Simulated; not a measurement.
# MoS2, revPBE with spin-orbit coupling: a self-consistent calculation at fixed positions

Program: an electronic-structure code (development build), plane waves with its own PAW datasets. The cell matches entry 4124624 of the Crystallography Open Database, at 1.016 times its volume per atom.

## Input

Lengths are in Å, energies in eV and positions fractional. Keys for the starting density, mixing and convergence are left out.

```yaml
crystal:
  lattice:
    - [3.187449, 0.0, 0.0]
    - [-1.593724, 2.760415, 0.0]
    - [-1.593724, 0.920138, 6.14672]
  atoms:
    - { symbol: Mo, position: [0.0, 0.0, 0.0], spin: 2, spin_axis: [-0.24839, 0.14341, 0.95799] }
    - { symbol: S, position: [0.75, 0.25, 0.25] }
    - { symbol: S, position: [0.25, 0.75, 0.75] }
kpoints:
  mp_grid: { grid: [7, 7, 3], shift: [0.5, 0.5, 0.0] }
magnetization:
  noncollinear: true
  spin_orbit: true
scf:
  occupations: { method: gaussian, width: 0.2176 }
hamiltonian:
  pseudopotentials: { kind: paw_fr }
  xc: revpbe
basis:
  ecutwfc: 420
```

## Result

- Free energy: -6772.9847 eV per cell, -2257.6616 eV per atom (its zero depends on the PAW datasets)
- Energy extrapolated to zero smearing: -6772.9709 eV per cell
- Valence electrons: 26
- k-points at the start of the run: 74
- Spin: spinor wavefunctions, with every site's spin moment under 0.01 μB

Electrons near each atom are the smooth valence density's integral over a sphere (radii in Å: Mo 1.40, S 1.32). The spheres may overlap, only waves up to 11 Å⁻¹ are summed, and the values aren't ionic charges.

| Atom | Electrons |
|---|---|
| Mo 1 | 12.95 |
| S 2 | 5.49 |
| S 3 | 5.49 |

Long-wave Fourier components of the smooth valence density, as its integral over the cell times exp(-iG·r), in electrons:

| h k l | d, Å | Re | Im |
|---|---|---|---|
| 0 0 1 | 6.147 | 11.9 | 0.00 |
| 0 0 2 | 3.073 | 2.45 | 0.00 |
| 0 1 0 | 2.730 | 6.95 | 0.00 |
| 1 0 0 | 2.730 | 6.95 | 0.00 |
| 1 -1 -1 | 2.730 | 6.95 | 0.00 |
| 0 1 1 | 2.644 | 2.57 | 0.00 |
| 1 0 -1 | 2.644 | 2.57 | 0.00 |
| 1 -1 0 | 2.644 | 2.57 | 0.00 |
| 0 1 -1 | 2.368 | 8.76 | 0.00 |
| 1 0 1 | 2.368 | 8.76 | 0.00 |
| 1 -1 -2 | 2.368 | 8.75 | 0.00 |
| 0 1 2 | 2.210 | 5.09 | 0.00 |
| 1 0 -2 | 2.210 | 5.09 | 0.00 |
| 1 -1 1 | 2.210 | 5.08 | 0.00 |

This state isn't known to be the ground state.
